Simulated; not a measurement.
# ZnCd, PBE: a self-consistent calculation at fixed positions

Program: an electronic-structure code (development build), plane waves with its own PAW datasets. The cell is a known structure type with other elements put in, then strained and with its atoms displaced. It was generated, and needn't be a real material.

## Input

Lengths are in Å, energies in eV and positions fractional. Keys for the starting density, mixing and convergence are left out.

```yaml
crystal:
  lattice:
    - [3.428084, 0.009943, -0.005098]
    - [0.009943, 3.411418, -0.003152]
    - [-0.005098, -0.003152, 3.412872]
  atoms:
    - { symbol: Zn, position: [0.041366, 0.034642, 0.066609] }
    - { symbol: Cd, position: [0.429124, 0.645731, 0.442764] }
kpoints:
  mp_grid: { grid: [5, 5, 5], shift: [0.0, 0.5, 0.5] }
magnetization:
  spin_polarized: false
scf:
  occupations: { method: fermi_dirac }
  lower_state_search: "off"
hamiltonian:
  pseudopotentials: { kind: paw }
  xc: pbe
basis:
  ecutwfc: 420
```

## Result

- Free energy: -11572.5546 eV per cell, -5786.2773 eV per atom (its zero depends on the PAW datasets)
- Energy extrapolated to zero smearing: -11572.5436 eV per cell
- Valence electrons: 32
- k-points at the start of the run: 63
- Spin: not polarised

Electrons near each atom are the smooth valence density's integral over a sphere (radii in Å: Zn 1.40, Cd 1.40). The spheres may overlap, only waves up to 11 Å⁻¹ are summed, and the values aren't ionic charges.

| Atom | Electrons |
|---|---|
| Zn 1 | 11.30 |
| Cd 2 | 18.84 |

Long-wave Fourier components of the smooth valence density, as its integral over the cell times exp(-iG·r), in electrons:

| h k l | d, Å | Re | Im |
|---|---|---|---|
| 1 0 0 | 3.428 | -4.45 | -8.63 |
| 0 0 1 | 3.413 | -5.40 | -8.81 |
| 0 1 0 | 3.411 | -0.06 | 9.62 |
| 1 1 0 | 2.425 | 16.6 | -8.51 |
| 1 0 -1 | 2.422 | 18.5 | 2.13 |
| 1 0 1 | 2.415 | 13.5 | 3.53 |
| 0 1 -1 | 2.415 | 10.4 | -9.30 |
| 1 -1 0 | 2.411 | 9.62 | 10.7 |
| 0 1 1 | 2.410 | 15.5 | -10.3 |
| 1 1 -1 | 1.980 | 0.16 | 6.37 |
| 1 1 1 | 1.974 | -5.09 | -3.93 |
| 1 -1 -1 | 1.970 | 0.98 | -5.33 |
| 1 -1 1 | 1.968 | 6.97 | -11.8 |
| 2 0 0 | 1.714 | 9.50 | 3.01 |

This state isn't known to be the ground state.
